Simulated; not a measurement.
# Cd10Sn6, PBE: a self-consistent calculation at fixed positions

Program: an electronic-structure code (development build), plane waves with its own PAW datasets. The cell is a known structure type with other elements put in, at an estimated volume. It was generated, and needn't be a real material.

## Input

Lengths are in Å, energies in eV and positions fractional. Keys for the starting density, mixing and convergence are left out.

```yaml
crystal:
  lattice:
    - [8.617857, 0.0, 0.0]
    - [-4.308929, 7.463288, 0.0]
    - [0.0, 0.0, 6.44285]
  atoms:
    - { symbol: Cd, position: [0.3333, 0.6667, 0.0] }
    - { symbol: Cd, position: [0.6666, 0.3333, 0.5] }
    - { symbol: Cd, position: [0.6667, 0.3333, 0.0] }
    - { symbol: Cd, position: [0.3334, 0.6667, 0.5] }
    - { symbol: Sn, position: [0.61, 0.0, 0.25] }
    - { symbol: Sn, position: [0.61, 0.61, 0.75] }
    - { symbol: Sn, position: [0.0, 0.61, 0.25] }
    - { symbol: Sn, position: [0.39, 0.0, 0.75] }
    - { symbol: Sn, position: [0.39, 0.39, 0.25] }
    - { symbol: Sn, position: [0.0, 0.39, 0.75] }
    - { symbol: Cd, position: [0.25, 0.0, 0.25] }
    - { symbol: Cd, position: [0.25, 0.25, 0.75] }
    - { symbol: Cd, position: [0.0, 0.25, 0.25] }
    - { symbol: Cd, position: [0.75, 0.0, 0.75] }
    - { symbol: Cd, position: [0.75, 0.75, 0.25] }
    - { symbol: Cd, position: [0.0, 0.75, 0.75] }
kpoints:
  mp_grid: { grid: [3, 3, 3], shift: [0.0, 0.0, 0.0] }
magnetization:
  spin_polarized: false
scf:
  occupations: { method: fermi_dirac }
  lower_state_search: "off"
hamiltonian:
  pseudopotentials: { kind: paw }
  xc: pbe
basis:
  ecutwfc: 420
```

## Result

- Free energy: -118687.6613 eV per cell, -7417.9788 eV per atom (its zero depends on the PAW datasets)
- Energy extrapolated to zero smearing: -118687.5237 eV per cell
- Valence electrons: 284
- k-points at the start of the run: 10
- Spin: not polarised

Electrons near each atom are the smooth valence density's integral over a sphere (radii in Å: Cd 1.40, Sn 1.40). The spheres may overlap, only waves up to 11 Å⁻¹ are summed, and the values aren't ionic charges.

| Atom | Electrons |
|---|---|
| Cd 1 | 18.70 |
| Cd 2 | 18.70 |
| Cd 3 | 18.70 |
| Cd 4 | 18.70 |
| Sn 5 | 12.20 |
| Sn 6 | 12.19 |
| Sn 7 | 12.19 |
| Sn 8 | 12.20 |
| Sn 9 | 12.19 |
| Sn 10 | 12.19 |
| Cd 11 | 18.67 |
| Cd 12 | 18.67 |
| Cd 13 | 18.67 |
| Cd 14 | 18.67 |
| Cd 15 | 18.67 |
| Cd 16 | 18.67 |

Long-wave Fourier components of the smooth valence density, as its integral over the cell times exp(-iG·r), in electrons:

| h k l | d, Å | Re | Im |
|---|---|---|---|
| 0 1 0 | 7.463 | -13.6 | 0.00 |
| 1 0 0 | 7.463 | -13.6 | 0.00 |
| 1 -1 0 | 7.463 | -13.6 | 0.00 |
| 1 1 0 | 4.309 | 4.20 | 0.00 |
| 1 -2 0 | 4.309 | 4.20 | 0.00 |
| 2 -1 0 | 4.309 | 4.20 | 0.00 |
| 0 2 0 | 3.732 | -34.6 | 0.00 |
| 2 0 0 | 3.732 | -34.6 | 0.00 |
| 2 -2 0 | 3.732 | -34.6 | 0.00 |
| 1 1 1 | 3.582 | -17.6 | 0.00 |
| 1 1 -1 | 3.582 | 17.6 | 0.00 |
| 1 -2 1 | 3.582 | -17.6 | 0.00 |
| 1 -2 -1 | 3.582 | 17.6 | 0.00 |
| 2 -1 1 | 3.582 | 17.6 | 0.00 |

This state isn't known to be the ground state.
